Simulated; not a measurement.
# H2Sr2Bi4, a composed functional: a self-consistent calculation at fixed positions

Program: an electronic-structure code (development build), plane waves with its own PAW datasets. The cell is a known structure type with other elements put in, at an estimated volume. It was generated, and needn't be a real material.

## Input

Lengths are in Å, energies in eV and positions fractional. Keys for the starting density, mixing and convergence are left out.

```yaml
crystal:
  lattice:
    - [0.0, 4.476665, 0.0]
    - [4.476665, 0.0, 0.0]
    - [2.238333, 2.238333, -11.304069]
  atoms:
    - { symbol: H, position: [0.75, 0.25, 0.5] }
    - { symbol: H, position: [0.25, 0.75, 0.5] }
    - { symbol: Sr, position: [0.1143, 0.1143, 0.7714] }
    - { symbol: Sr, position: [0.8857, 0.8857, 0.2286] }
    - { symbol: Bi, position: [0.3265, 0.3265, 0.347] }
    - { symbol: Bi, position: [0.6735, 0.6735, 0.653] }
    - { symbol: Bi, position: [0.5, 0.0, 0.0] }
    - { symbol: Bi, position: [0.0, 0.5, 0.0] }
kpoints:
  mp_grid: { grid: [4, 4, 2], shift: [0.0, 0.0, 0.0] }
magnetization:
  spin_polarized: false
scf:
  occupations: { method: fermi_dirac, width: 0.1055 }
  lower_state_search: "off"
hamiltonian:
  pseudopotentials: { kind: paw }
  xc: { exchange: slater, correlation: lda }
basis:
  ecutwfc: 420
```

## Result

- Free energy: -55262.7368 eV per cell, -6907.8421 eV per atom (its zero depends on the PAW datasets)
- Energy extrapolated to zero smearing: -55262.6274 eV per cell
- Valence electrons: 82
- k-points at the start of the run: 14
- Spin: not polarised

Electrons near each atom are the smooth valence density's integral over a sphere (radii in Å: H 0.66, Sr 1.40, Bi 1.40). The spheres may overlap, only waves up to 11 Å⁻¹ are summed, and the values aren't ionic charges.

| Atom | Electrons |
|---|---|
| H 1 | 0.44 |
| H 2 | 0.44 |
| Sr 3 | 8.06 |
| Sr 4 | 8.06 |
| Bi 5 | 12.77 |
| Bi 6 | 12.77 |
| Bi 7 | 12.92 |
| Bi 8 | 12.92 |

Long-wave Fourier components of the smooth valence density, as its integral over the cell times exp(-iG·r), in electrons:

| h k l | d, Å | Re | Im |
|---|---|---|---|
| 0 0 1 | 11.304 | 12.7 | 0.00 |
| 0 0 2 | 5.652 | 3.15 | 0.00 |
| 0 1 0 | 4.391 | -0.14 | 0.00 |
| 0 1 1 | 4.391 | -0.14 | 0.00 |
| 1 0 0 | 4.391 | -0.14 | 0.00 |
| 1 0 1 | 4.391 | -0.14 | 0.00 |
| 0 1 2 | 3.849 | 13.2 | 0.00 |
| 0 1 -1 | 3.849 | 13.2 | 0.00 |
| 1 0 2 | 3.849 | 13.2 | 0.00 |
| 1 0 -1 | 3.849 | 13.2 | 0.00 |
| 0 0 3 | 3.768 | 32.0 | 0.00 |
| 0 1 3 | 3.181 | -20.1 | 0.00 |
| 0 1 -2 | 3.181 | -20.1 | 0.00 |
| 1 0 3 | 3.181 | -20.1 | 0.00 |

This state isn't known to be the ground state.
